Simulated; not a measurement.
# Ta3Ge6, PBE: a self-consistent calculation at fixed positions

Program: an electronic-structure code (development build), plane waves with its own PAW datasets. The cell is strained, with displaced atoms. It was generated, and needn't be a real material.

## Input

Lengths are in Å, energies in eV and positions fractional. Keys for the starting density, mixing and convergence are left out.

```yaml
crystal:
  lattice:
    - [2.379157, 4.119938, -0.039299]
    - [-2.394849, 4.128998, -0.023252]
    - [-0.02476, -0.055722, 7.341507]
  atoms:
    - { symbol: Ta, position: [0.495834, 0.432259, 0.481104] }
    - { symbol: Ta, position: [0.523035, 0.991944, 0.79171] }
    - { symbol: Ta, position: [0.990482, 0.566624, 0.1523] }
    - { symbol: Ge, position: [0.11893, 0.191188, 0.490817] }
    - { symbol: Ge, position: [0.786454, 0.307828, 0.81241] }
    - { symbol: Ge, position: [0.613491, 0.215852, 0.176708] }
    - { symbol: Ge, position: [0.813603, 0.853147, 0.512614] }
    - { symbol: Ge, position: [0.165538, 0.658315, 0.86262] }
    - { symbol: Ge, position: [0.345712, 0.794948, 0.135728] }
kpoints:
  mp_grid: { grid: [5, 4, 3], shift: [0.0, 0.5, 0.5] }
magnetization:
  spin_polarized: false
scf:
  occupations: { method: fermi_dirac }
  lower_state_search: "off"
hamiltonian:
  pseudopotentials: { kind: paw }
  xc: pbe
basis:
  ecutwfc: 420
```

## Result

- Free energy: -55563.2758 eV per cell, -6173.6973 eV per atom (its zero depends on the PAW datasets)
- Energy extrapolated to zero smearing: -55563.2028 eV per cell
- Valence electrons: 123
- k-points at the start of the run: 30
- Spin: not polarised

Electrons near each atom are the smooth valence density's integral over a sphere (radii in Å: Ta 1.40, Ge 1.40). The spheres may overlap, only waves up to 11 Å⁻¹ are summed, and the values aren't ionic charges.

| Atom | Electrons |
|---|---|
| Ta 1 | 11.55 |
| Ta 2 | 11.46 |
| Ta 3 | 11.44 |
| Ge 4 | 13.26 |
| Ge 5 | 13.31 |
| Ge 6 | 13.43 |
| Ge 7 | 13.48 |
| Ge 8 | 13.46 |
| Ge 9 | 13.41 |

Long-wave Fourier components of the smooth valence density, as its integral over the cell times exp(-iG·r), in electrons:

| h k l | d, Å | Re | Im |
|---|---|---|---|
| 0 0 1 | 7.341 | -0.02 | 1.08 |
| 0 1 0 | 4.139 | -1.01 | -2.44 |
| 1 0 0 | 4.125 | -2.77 | 3.70 |
| 1 1 0 | 4.124 | 7.99 | 12.2 |
| 0 0 2 | 3.670 | 2.15 | -3.17 |
| 1 1 -1 | 3.619 | 7.79 | 2.22 |
| 1 0 -1 | 3.617 | 0.46 | -11.3 |
| 0 1 -1 | 3.608 | -8.88 | 8.27 |
| 0 1 1 | 3.603 | -6.00 | 13.5 |
| 1 0 1 | 3.575 | -9.48 | -1.68 |
| 1 1 1 | 3.572 | 10.1 | 1.17 |
| 1 1 -2 | 2.763 | -3.47 | -4.97 |
| 1 0 -2 | 2.760 | 9.60 | -13.8 |
| 0 1 -2 | 2.748 | -3.20 | 9.51 |

This state isn't known to be the ground state.
